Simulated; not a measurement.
# PrAg, a composed functional: a self-consistent calculation at fixed positions

Program: an electronic-structure code (development build), plane waves with its own PAW datasets. The cell matches entry 1509512 of the Crystallography Open Database, at 1.027 times its volume per atom.

## Input

Lengths are in Å, energies in eV and positions fractional. Keys for the starting density, mixing and convergence are left out.

```yaml
crystal:
  lattice:
    - [3.76810554, 0.0, 0.0]
    - [0.0, 3.76810554, 0.0]
    - [0.0, 0.0, 3.76810554]
  atoms:
    - { symbol: Pr, position: [0.5, 0.5, 0.5], spin: 2.0 }
    - { symbol: Ag, position: [0.0, 0.0, 0.0] }
kpoints:
  mp_grid: { grid: [5, 5, 5], shift: [0, 0, 0] }
magnetization:
  spin_polarized: true
scf:
  occupations: { method: fermi_dirac, width: 0.0762 }
hamiltonian:
  pseudopotentials: { kind: paw }
  xc: { preset: r2scan0, exx: 0.24 }
basis:
  ecutwfc: 500
```

## Result

- Free energy: -14551.3594 eV per cell, -7275.6797 eV per atom (its zero depends on the PAW datasets)
- Energy extrapolated to zero smearing: -14551.3574 eV per cell
- Valence electrons: 32
- k-points at the start of the run: 10
- Spin: collinear
- Total spin moment of the cell: about 2.1 μB

Electrons near each atom are the smooth valence density's integral over a sphere (radii in Å: Pr 1.40, Ag 1.40). The spheres may overlap, only waves up to 11 Å⁻¹ are summed, and the values aren't ionic charges. The spin moments are the program's own, from other spheres that don't overlap.

| Atom | Electrons | Spin moment, μB |
|---|---|---|
| Pr 1 | 10.26 | 2.03 |
| Ag 2 | 18.15 | -0.01 |

Long-wave Fourier components of the smooth valence density, as its integral over the cell times exp(-iG·r), in electrons:

| h k l | d, Å | Re | Im |
|---|---|---|---|
| 0 0 1 | 3.768 | 7.38 | 0.00 |
| 0 1 0 | 3.768 | 7.39 | 0.00 |
| 1 0 0 | 3.768 | 7.39 | 0.00 |
| 0 1 1 | 2.664 | 16.1 | 0.00 |
| 0 1 -1 | 2.664 | 16.1 | 0.00 |
| 1 0 1 | 2.664 | 16.1 | 0.00 |
| 1 0 -1 | 2.664 | 16.1 | 0.00 |
| 1 1 0 | 2.664 | 16.1 | 0.00 |
| 1 -1 0 | 2.664 | 16.1 | 0.00 |
| 1 1 1 | 2.175 | 6.06 | 0.00 |
| 1 1 -1 | 2.175 | 6.06 | 0.00 |
| 1 -1 1 | 2.175 | 6.05 | 0.00 |
| 1 -1 -1 | 2.175 | 6.05 | 0.00 |
| 0 0 2 | 1.884 | 9.68 | 0.00 |

This state isn't known to be the ground state. A hybrid can settle in a wrong state on a partly filled d or f shell, so these values are doubtful.
